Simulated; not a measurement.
# ScGe2, a composed functional: a self-consistent calculation at fixed positions

Program: an electronic-structure code (development build), plane waves with its own PAW datasets. The cell is a known structure type with other elements put in, at an estimated volume, with no exact symmetry. It was generated, and needn't be a real material.

## Input

Lengths are in Å, energies in eV and positions fractional. Keys for the starting density, mixing and convergence are left out.

```yaml
crystal:
  lattice:
    - [1.85126474, 3.28831843, -0.01983314]
    - [-1.87147217, 3.29998569, -0.05177726]
    - [0.03377732, -0.04371703, 3.94634473]
  atoms:
    - { symbol: Sc, position: [0.97002, 0.003835, 0.000368] }
    - { symbol: Ge, position: [0.332251, 0.360565, 0.490623] }
    - { symbol: Ge, position: [0.612298, 0.715001, 0.500945] }
kpoints:
  mp_grid: { grid: [6, 6, 5], shift: [0.0, 0.5, 0.0] }
magnetization:
  spin_polarized: false
scf:
  occupations: { method: fermi_dirac }
  lower_state_search: "off"
hamiltonian:
  pseudopotentials: { kind: paw }
  xc: { exchange: { pbe: 0.21, slater: 0.79 }, correlation: pbe }
basis:
  ecutwfc: 420
```

## Result

- Free energy: -10489.9736 eV per cell, -3496.6579 eV per atom (its zero depends on the PAW datasets)
- Energy extrapolated to zero smearing: -10489.9450 eV per cell
- Valence electrons: 39
- k-points at the start of the run: 90
- Spin: not polarised

Electrons near each atom are the smooth valence density's integral over a sphere (radii in Å: Sc 1.40, Ge 1.40). The spheres may overlap, only waves up to 11 Å⁻¹ are summed, and the values aren't ionic charges.

| Atom | Electrons |
|---|---|
| Sc 1 | 9.64 |
| Ge 2 | 13.90 |
| Ge 3 | 13.90 |

Long-wave Fourier components of the smooth valence density, as its integral over the cell times exp(-iG·r), in electrons:

| h k l | d, Å | Re | Im |
|---|---|---|---|
| 0 0 1 | 3.945 | -14.4 | -0.60 |
| 1 1 0 | 3.293 | -1.59 | 1.67 |
| 0 1 0 | 3.249 | -1.94 | 1.96 |
| 1 0 0 | 3.232 | -6.09 | -0.98 |
| 1 1 -1 | 2.556 | 12.0 | 0.32 |
| 0 1 -1 | 2.540 | 13.3 | -2.25 |
| 1 0 1 | 2.505 | 15.6 | 3.09 |
| 1 1 1 | 2.502 | 12.8 | 0.58 |
| 1 0 -1 | 2.495 | 16.5 | 2.68 |
| 0 1 1 | 2.477 | 12.1 | -1.61 |
| 0 0 2 | 1.973 | 18.3 | 0.74 |
| 1 2 0 | 1.896 | 17.0 | -3.58 |
| 2 1 0 | 1.886 | 16.8 | 2.77 |
| 1 -1 0 | 1.861 | 15.8 | 6.09 |

This state isn't known to be the ground state.
